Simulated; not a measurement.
# Bi4O6, r2SCAN: a self-consistent calculation at fixed positions

Program: an electronic-structure code (development build), plane waves with its own PAW datasets. The cell is strained, with displaced atoms. It was generated, and needn't be a real material.

## Input

Lengths are in Å, energies in eV and positions fractional. Keys for the starting density, mixing and convergence are left out.

```yaml
crystal:
  lattice:
    - [5.648389, 0.019226, 0.017016]
    - [0.019226, 5.661598, 0.02235]
    - [0.017016, 0.02235, 5.654103]
  atoms:
    - { symbol: Bi, position: [0.745613, 0.753721, 0.744422] }
    - { symbol: Bi, position: [0.744612, 0.254955, 0.240894] }
    - { symbol: Bi, position: [0.252898, 0.258336, 0.751047] }
    - { symbol: Bi, position: [0.245373, 0.754753, 0.245463] }
    - { symbol: O, position: [0.998709, 0.493825, 0.497634] }
    - { symbol: O, position: [0.992056, 0.495196, 0.001374] }
    - { symbol: O, position: [0.500824, 0.998691, 0.504752] }
    - { symbol: O, position: [0.003177, 0.998707, 0.492466] }
    - { symbol: O, position: [0.500767, 0.001151, 0.998168] }
    - { symbol: O, position: [0.501389, 0.496218, 0.009406] }
kpoints:
  mp_grid: { grid: [3, 3, 3], shift: [0.5, 0.5, 0.0] }
magnetization:
  spin_polarized: false
scf:
  occupations: { method: fermi_dirac }
  lower_state_search: "off"
hamiltonian:
  pseudopotentials: { kind: paw }
  xc: r2scan
basis:
  ecutwfc: 500
```

## Result

- Free energy: -53048.4400 eV per cell, -5304.8440 eV per atom (its zero depends on the PAW datasets)
- Energy extrapolated to zero smearing: -53048.3733 eV per cell
- Valence electrons: 96
- k-points at the start of the run: 14
- Spin: not polarised

Electrons near each atom are the smooth valence density's integral over a sphere (radii in Å: Bi 1.40, O 0.95). The spheres may overlap, only waves up to 11 Å⁻¹ are summed, and the values aren't ionic charges.

| Atom | Electrons |
|---|---|
| Bi 1 | 12.50 |
| Bi 2 | 12.52 |
| Bi 3 | 12.49 |
| Bi 4 | 12.49 |
| O 5 | 5.58 |
| O 6 | 5.59 |
| O 7 | 5.58 |
| O 8 | 5.57 |
| O 9 | 5.59 |
| O 10 | 5.60 |

Long-wave Fourier components of the smooth valence density, as the integral over the cell of the density times exp(-iG·r), in electrons:

| h k l | d, Å | Re | Im |
|---|---|---|---|
| 0 1 0 | 5.661 | -0.35 | -0.47 |
| 0 0 1 | 5.654 | 0.65 | -0.50 |
| 1 0 0 | 5.648 | -0.59 | 0.32 |
| 0 1 1 | 4.016 | -10.7 | -0.77 |
| 1 1 0 | 4.012 | -10.6 | 0.08 |
| 1 0 1 | 4.008 | -10.6 | -0.46 |
| 1 -1 0 | 3.985 | -10.6 | -0.58 |
| 0 1 -1 | 3.985 | -10.6 | -0.99 |
| 1 0 -1 | 3.984 | -10.6 | 0.91 |
| 1 1 1 | 3.287 | 0.43 | -34.7 |
| 1 -1 -1 | 3.259 | 0.79 | -33.7 |
| 1 1 -1 | 3.257 | 1.49 | 34.6 |
| 1 -1 1 | 3.255 | -2.71 | 32.9 |
| 0 2 0 | 2.831 | -3.33 | 2.90 |

This state isn't known to be the ground state.
